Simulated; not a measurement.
# ErPt3, a composed functional: a self-consistent calculation at fixed positions

Program: an electronic-structure code (development build), plane waves with its own PAW datasets. The cell matches entry 1524324 of the Crystallography Open Database, at 1.050 times its volume per atom.

## Input

Lengths are in Å, energies in eV and positions fractional. Keys for the starting density, mixing and convergence are left out.

```yaml
crystal:
  lattice:
    - [4.118124, 0.0, 0.0]
    - [0.0, 4.118124, 0.0]
    - [0.0, 0.0, 4.118124]
  atoms:
    - { symbol: Er, position: [0.0, 0.0, 0.0], spin: 3.0 }
    - { symbol: Pt, position: [0.0, 0.5, 0.5] }
    - { symbol: Pt, position: [0.5, 0.0, 0.5] }
    - { symbol: Pt, position: [0.5, 0.5, 0.0] }
kpoints:
  mp_grid: { grid: [3, 3, 3], shift: [0, 0, 0] }
magnetization:
  spin_polarized: true
scf:
  occupations: { method: gaussian, width: 0.0795 }
  lower_state_search: full
hamiltonian:
  pseudopotentials: { kind: paw }
  xc: { exchange: pbe, correlation: pbe, exx: { coeff: 0.125 } }
basis:
  ecutwfc: 420
```

## Result

- Free energy: -49658.2564 eV per cell, -12414.5641 eV per atom (its zero depends on the PAW datasets)
- Energy extrapolated to zero smearing: -49658.2564 eV per cell
- Valence electrons: 76
- Spin: collinear
- Total spin moment of the cell: about 3.3 μB

Electrons near each atom are the smooth valence density's integral over a sphere (radii in Å: Er 1.40, Pt 1.40). The spheres may overlap, only waves up to 11 Å⁻¹ are summed, and the values aren't ionic charges. The spin moments are the program's own, from other spheres that don't overlap.

| Atom | Electrons | Spin moment, μB |
|---|---|---|
| Er 1 | 20.02 | 3.03 |
| Pt 2 | 16.98 | 0.02 |
| Pt 3 | 16.98 | 0.02 |
| Pt 4 | 16.98 | 0.02 |

Long-wave Fourier components of the smooth valence density, as its integral over the cell times exp(-iG·r), in electrons:

| h k l | d, Å | Re | Im |
|---|---|---|---|
| 0 0 1 | 4.118 | 3.44 | 0.00 |
| 0 1 0 | 4.118 | 3.44 | 0.00 |
| 1 0 0 | 4.118 | 3.44 | 0.00 |
| 0 1 1 | 2.912 | 3.51 | 0.00 |
| 0 1 -1 | 2.912 | 3.53 | 0.00 |
| 1 0 1 | 2.912 | 3.51 | 0.00 |
| 1 0 -1 | 2.912 | 3.53 | 0.00 |
| 1 1 0 | 2.912 | 3.51 | 0.00 |
| 1 -1 0 | 2.912 | 3.53 | 0.00 |
| 1 1 1 | 2.378 | 36.9 | 0.00 |
| 1 1 -1 | 2.378 | 36.9 | 0.00 |
| 1 -1 1 | 2.378 | 36.9 | 0.00 |
| 1 -1 -1 | 2.378 | 36.9 | 0.00 |
| 0 0 2 | 2.059 | 30.5 | 0.00 |

This state isn't known to be the ground state. An open f shell has many self-consistent states, and a run often ends in a higher one.
